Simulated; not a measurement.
# Ni2La3Ca3B2, a composed functional: a self-consistent calculation at fixed positions

Program: an electronic-structure code (development build), plane waves with its own PAW datasets. The cell is a known structure type with other elements put in, at an estimated volume. It was generated, and needn't be a real material.

## Input

Lengths are in Å, energies in eV and positions fractional. Keys for the starting density, mixing and convergence are left out.

```yaml
crystal:
  lattice:
    - [0.0, 4.096027, 0.0]
    - [4.096027, 0.0, 0.0]
    - [2.048014, 2.048014, -11.349181]
  atoms:
    - { symbol: Ni, position: [0.25, 0.75, 0.5] }
    - { symbol: Ni, position: [0.75, 0.25, 0.5] }
    - { symbol: La, position: [0.628, 0.628, 0.744] }
    - { symbol: La, position: [0.372, 0.372, 0.256] }
    - { symbol: Ca, position: [0.133, 0.133, 0.734] }
    - { symbol: Ca, position: [0.867, 0.867, 0.266] }
    - { symbol: Ca, position: [0.5, 0.5, 0.0] }
    - { symbol: La, position: [0.0, 0.0, 0.0] }
    - { symbol: B, position: [0.221, 0.221, 0.558] }
    - { symbol: B, position: [0.779, 0.779, 0.442] }
kpoints:
  mp_grid: { grid: [5, 5, 2], shift: [0.0, 0.0, 0.0] }
magnetization:
  spin_polarized: false
scf:
  occupations: { method: fermi_dirac, width: 0.03 }
  lower_state_search: "off"
hamiltonian:
  pseudopotentials: { kind: paw }
  xc: { exchange: slater, correlation: lda }
basis:
  ecutwfc: 420
```

## Result

- Free energy: -35384.1259 eV per cell, -3538.4126 eV per atom (its zero depends on the PAW datasets)
- Energy extrapolated to zero smearing: -35384.1051 eV per cell
- Valence electrons: 105
- k-points at the start of the run: 18
- Spin: not polarised

Electrons near each atom are the smooth valence density's integral over a sphere (radii in Å: Ni 1.38, La 1.40, Ca 1.40, B 1.15). The spheres may overlap, only waves up to 11 Å⁻¹ are summed, and the values aren't ionic charges.

| Atom | Electrons |
|---|---|
| Ni 1 | 17.75 |
| Ni 2 | 17.75 |
| La 3 | 8.43 |
| La 4 | 8.43 |
| Ca 5 | 9.20 |
| Ca 6 | 9.20 |
| Ca 7 | 9.02 |
| La 8 | 8.53 |
| B 9 | 2.80 |
| B 10 | 2.80 |

Long-wave Fourier components of the smooth valence density, as its integral over the cell times exp(-iG·r), in electrons:

| h k l | d, Å | Re | Im |
|---|---|---|---|
| 0 0 1 | 11.349 | -23.6 | 0.00 |
| 0 0 2 | 5.675 | 20.8 | 0.00 |
| 0 1 0 | 4.031 | 0.87 | 0.00 |
| 1 0 0 | 4.031 | 0.87 | 0.00 |
| 0 1 1 | 4.031 | 0.87 | 0.00 |
| 1 0 1 | 4.031 | 0.87 | 0.00 |
| 0 0 3 | 3.783 | -14.1 | 0.00 |
| 0 1 2 | 3.602 | -5.73 | 0.00 |
| 1 0 2 | 3.602 | -5.73 | 0.00 |
| 0 1 -1 | 3.602 | -5.73 | 0.00 |
| 1 0 -1 | 3.602 | -5.73 | 0.00 |
| 0 1 3 | 3.041 | 0.02 | 0.00 |
| 0 1 -2 | 3.041 | 0.02 | 0.00 |
| 1 0 3 | 3.041 | 0.02 | 0.00 |

This state isn't known to be the ground state.
